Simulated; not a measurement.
# Pr3NIn, r2SCAN with spin-orbit coupling: a self-consistent calculation at fixed positions

Program: an electronic-structure code (development build), plane waves with its own PAW datasets. The cell is a known structure type with other elements put in, at an estimated volume. It was generated, and needn't be a real material.

## Input

Lengths are in Å, energies in eV and positions fractional. Keys for the starting density, mixing and convergence are left out.

```yaml
crystal:
  lattice:
    - [4.935681, 0.0, 0.0]
    - [0.0, 4.935681, 0.0]
    - [0.0, 0.0, 4.935681]
  atoms:
    - { symbol: Pr, position: [0.5, 0.5, 0.0], spin: 2, spin_axis: [0.0, 0.0, 1.0] }
    - { symbol: Pr, position: [0.0, 0.5, 0.5], spin: 2, spin_axis: [0.0, 0.0, 1.0] }
    - { symbol: Pr, position: [0.5, 0.0, 0.5], spin: 2, spin_axis: [0.0, 0.0, 1.0] }
    - { symbol: "N", position: [0.5, 0.5, 0.5] }
    - { symbol: In, position: [0.0, 0.0, 0.0] }
kpoints:
  mp_grid: { grid: [4, 4, 4], shift: [0.5, 0.5, 0.5] }
magnetization:
  noncollinear: true
  spin_orbit: true
scf:
  occupations: { method: fermi_dirac }
hamiltonian:
  pseudopotentials: { kind: paw_fr }
  xc: r2scan
basis:
  ecutwfc: 500
```

## Result

- Free energy: -26792.4836 eV per cell, -5358.4967 eV per atom (its zero depends on the PAW datasets)
- Energy extrapolated to zero smearing: -26792.4077 eV per cell
- Valence electrons: 57
- k-points at the start of the run: 64 (the crystal's symmetry wasn't imposed)
- Spin: spinor wavefunctions
- Total spin moment of the cell: about (0.0, 0.0, 6.9) μB

Electrons near each atom are the smooth valence density's integral over a sphere (radii in Å: Pr 1.40, N 1.02, In 1.40). The spheres may overlap, only waves up to 11 Å⁻¹ are summed, and the values aren't ionic charges. The spin moments are the program's own, under a smooth weight round each atom that overlaps its neighbours', so an atom can show some of a neighbour's spin and they needn't add up to the total.

| Atom | Electrons | Spin moment (x, y, z), μB |
|---|---|---|
| Pr 1 | 10.52 | 0.00, 0.00, 2.00 |
| Pr 2 | 10.52 | 0.00, 0.00, 2.00 |
| Pr 3 | 10.52 | 0.00, 0.00, 2.00 |
| N 4 | 4.92 | 0.00, 0.00, -0.05 |
| In 5 | 11.58 | 0.00, 0.00, -0.04 |

Long-wave Fourier components of the smooth valence density, as its integral over the cell times exp(-iG·r), in electrons:

| h k l | d, Å | Re | Im |
|---|---|---|---|
| 0 0 1 | 4.936 | -3.10 | 0.00 |
| 0 1 0 | 4.936 | -3.10 | 0.00 |
| 1 0 0 | 4.936 | -3.10 | 0.00 |
| 0 1 1 | 3.490 | 5.73 | 0.00 |
| 0 1 -1 | 3.490 | 5.73 | 0.00 |
| 1 0 1 | 3.490 | 5.72 | 0.00 |
| 1 0 -1 | 3.490 | 5.72 | 0.00 |
| 1 1 0 | 3.490 | 5.73 | 0.00 |
| 1 -1 0 | 3.490 | 5.73 | 0.00 |
| 1 1 1 | 2.850 | 19.4 | 0.00 |
| 1 1 -1 | 2.850 | 19.4 | 0.00 |
| 1 -1 1 | 2.850 | 19.4 | 0.00 |
| 1 -1 -1 | 2.850 | 19.4 | 0.00 |
| 0 0 2 | 2.468 | 21.4 | 0.00 |

This state isn't known to be the ground state. An open f shell has many self-consistent states, and a run often ends in a higher one.
